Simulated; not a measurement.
# Ni4Ga4Er4, PBE: a self-consistent calculation at fixed positions

Program: an electronic-structure code (development build), plane waves with its own PAW datasets. The cell is a known structure type with other elements put in, then strained and with its atoms displaced. It was generated, and needn't be a real material.

## Input

Lengths are in Å, energies in eV and positions fractional. Keys for the starting density, mixing and convergence are left out.

```yaml
crystal:
  lattice:
    - [6.868421, 0.00887, -0.026642]
    - [0.005533, 4.193597, 0.052457]
    - [-0.026668, 0.084173, 6.830036]
  atoms:
    - { symbol: Ni, position: [0.762328, 0.301733, 0.621049] }
    - { symbol: Ni, position: [0.684823, 0.771958, 0.092613] }
    - { symbol: Ni, position: [0.296168, 0.184749, 0.901683] }
    - { symbol: Ni, position: [0.183815, 0.728304, 0.355098] }
    - { symbol: Ga, position: [0.221621, 0.274377, 0.563944] }
    - { symbol: Ga, position: [0.332175, 0.707948, 0.089109] }
    - { symbol: Ga, position: [0.691742, 0.257596, 0.954196] }
    - { symbol: Ga, position: [0.83848, 0.790637, 0.392281] }
    - { symbol: Er, position: [0.028569, 0.272111, 0.196254] }
    - { symbol: Er, position: [0.473452, 0.838523, 0.639473] }
    - { symbol: Er, position: [0.465509, 0.234777, 0.284219] }
    - { symbol: Er, position: [0.025881, 0.710922, 0.824643] }
  symmetry: { detect: false, time_reversal: true }
kpoints:
  mp_grid: { grid: [3, 4, 3], shift: [0.0, 0.0, 0.0] }
magnetization:
  spin_polarized: true
scf:
  occupations: { method: fermi_dirac }
  lower_state_search: "off"
hamiltonian:
  pseudopotentials: { kind: paw }
  xc: pbe
basis:
  ecutwfc: 420
```

## Result

- Free energy: -86842.2662 eV per cell, -7236.8555 eV per atom (its zero depends on the PAW datasets)
- Energy extrapolated to zero smearing: -86841.9787 eV per cell
- Valence electrons: 212
- k-points at the start of the run: 19
- Spin: collinear

Electrons near each atom are the smooth valence density's integral over a sphere (radii in Å: Ni 1.38, Ga 1.40, Er 1.40). The spheres may overlap, only waves up to 11 Å⁻¹ are summed, and the values aren't ionic charges. The spin moments are the program's own, from other spheres that don't overlap.

| Atom | Electrons | Spin moment, μB |
|---|---|---|
| Ni 1 | 17.58 | 0.02 |
| Ni 2 | 17.92 | 0.01 |
| Ni 3 | 17.91 | 0.02 |
| Ni 4 | 18.25 | 0.03 |
| Ga 5 | 12.52 | -0.01 |
| Ga 6 | 12.83 | 0.00 |
| Ga 7 | 12.44 | 0.00 |
| Ga 8 | 12.27 | 0.00 |
| Er 9 | 20.27 | 2.59 |
| Er 10 | 20.16 | 2.56 |
| Er 11 | 20.36 | 2.58 |
| Er 12 | 20.03 | 2.56 |

Long-wave Fourier components of the smooth valence density, as the integral over the cell of the density times exp(-iG·r), in electrons:

| h k l | d, Å | Re | Im |
|---|---|---|---|
| 1 0 0 | 6.868 | -5.07 | -14.6 |
| 0 0 1 | 6.828 | 5.19 | -12.2 |
| 1 0 -1 | 4.862 | 6.12 | 3.86 |
| 1 0 1 | 4.824 | -4.88 | 0.20 |
| 0 1 0 | 4.193 | 3.24 | -1.74 |
| 0 1 1 | 3.613 | -0.69 | 2.36 |
| 1 1 0 | 3.583 | -17.9 | 5.04 |
| 1 -1 0 | 3.574 | -16.2 | -8.81 |
| 0 1 -1 | 3.534 | -0.21 | -4.37 |
| 2 0 0 | 3.434 | -13.3 | -2.71 |
| 0 0 2 | 3.414 | -9.80 | -7.12 |
| 1 -1 -1 | 3.200 | -2.29 | 15.2 |
| 1 1 1 | 3.195 | 1.93 | -1.07 |
| 1 1 -1 | 3.151 | -15.5 | -1.77 |

This state isn't known to be the ground state. An open f shell has many self-consistent states, and a run often ends in a higher one.
